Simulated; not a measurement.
# Mo4I4S8, a composed functional: a self-consistent calculation at fixed positions

Program: an electronic-structure code (development build), plane waves with its own PAW datasets. The cell is a known structure type with other elements put in, then strained and with its atoms displaced. It was generated, and needn't be a real material.

## Input

Lengths are in Å, energies in eV and positions fractional. Keys for the starting density, mixing and convergence are left out.

```yaml
crystal:
  lattice:
    - [4.40714, 6.347614, -0.077455]
    - [-3.820732, 6.399092, 0.099876]
    - [-0.04091, 0.291282, 7.329079]
  atoms:
    - { symbol: Mo, position: [0.496057, 0.241134, 0.513806] }
    - { symbol: Mo, position: [0.524351, 0.767295, 0.471981] }
    - { symbol: I, position: [0.033075, 0.717771, 0.048803] }
    - { symbol: I, position: [0.943241, 0.298004, 0.01062] }
    - { symbol: Mo, position: [0.93357, 0.826112, 0.501712] }
    - { symbol: Mo, position: [0.079483, 0.176656, 0.509651] }
    - { symbol: S, position: [0.08967, 0.434806, 0.761056] }
    - { symbol: S, position: [0.881851, 0.547232, 0.246479] }
    - { symbol: S, position: [0.647049, 0.936183, 0.772641] }
    - { symbol: S, position: [0.322851, 0.118349, 0.180514] }
    - { symbol: S, position: [0.119641, 0.868774, 0.786768] }
    - { symbol: S, position: [0.897574, 0.088771, 0.222179] }
    - { symbol: S, position: [0.698461, 0.397313, 0.755299] }
    - { symbol: S, position: [0.31628, 0.626623, 0.26226] }
    - { symbol: I, position: [0.548484, 0.215822, 0.997165] }
    - { symbol: I, position: [0.435866, 0.779791, 0.989632] }
kpoints:
  mp_grid: { grid: [3, 3, 3], shift: [0.0, 0.5, 0.0] }
magnetization:
  spin_polarized: false
scf:
  occupations: { method: fermi_dirac, width: 0.0285 }
  lower_state_search: "off"
hamiltonian:
  pseudopotentials: { kind: paw }
  xc:
    exchange: { pbe: { weight: 1.0, kappa: 1.102, mu: 0.1263 } }
    correlation: pbe
basis:
  ecutwfc: 420
```

## Result

- Free energy: -56326.2588 eV per cell, -3520.3912 eV per atom (its zero depends on the PAW datasets)
- Energy extrapolated to zero smearing: -56326.2363 eV per cell
- Valence electrons: 172
- k-points at the start of the run: 14
- Spin: not polarised

Electrons near each atom are the smooth valence density's integral over a sphere (radii in Å: Mo 1.40, I 1.40, S 1.32). The spheres may overlap, only waves up to 11 Å⁻¹ are summed, and the values aren't ionic charges.

| Atom | Electrons |
|---|---|
| Mo 1 | 11.97 |
| Mo 2 | 11.98 |
| I 3 | 15.19 |
| I 4 | 15.28 |
| Mo 5 | 12.08 |
| Mo 6 | 12.02 |
| S 7 | 5.14 |
| S 8 | 5.25 |
| S 9 | 5.15 |
| S 10 | 5.14 |
| S 11 | 5.28 |
| S 12 | 5.39 |
| S 13 | 5.13 |
| S 14 | 5.19 |
| I 15 | 15.07 |
| I 16 | 15.04 |

Long-wave Fourier components of the smooth valence density, as its integral over the cell times exp(-iG·r), in electrons:

| h k l | d, Å | Re | Im |
|---|---|---|---|
| 0 0 1 | 7.326 | 16.0 | -4.12 |
| 1 0 0 | 7.039 | 5.08 | 1.38 |
| 0 1 0 | 6.782 | 10.6 | -0.05 |
| 1 1 0 | 6.369 | 1.88 | -0.28 |
| 0 1 1 | 5.096 | -5.14 | 0.48 |
| 1 0 -1 | 5.079 | 6.49 | 3.75 |
| 1 0 1 | 5.072 | -1.71 | -5.46 |
| 1 1 1 | 4.911 | 6.74 | -1.58 |
| 0 1 -1 | 4.865 | -14.7 | -2.51 |
| 1 1 -1 | 4.709 | 7.68 | -0.69 |
| 1 -1 0 | 4.110 | -14.8 | -2.90 |
| 2 1 0 | 3.837 | -4.62 | -1.43 |
| 1 2 0 | 3.711 | 0.73 | 6.74 |
| 0 0 2 | 3.663 | 54.5 | -6.25 |

This state isn't known to be the ground state.
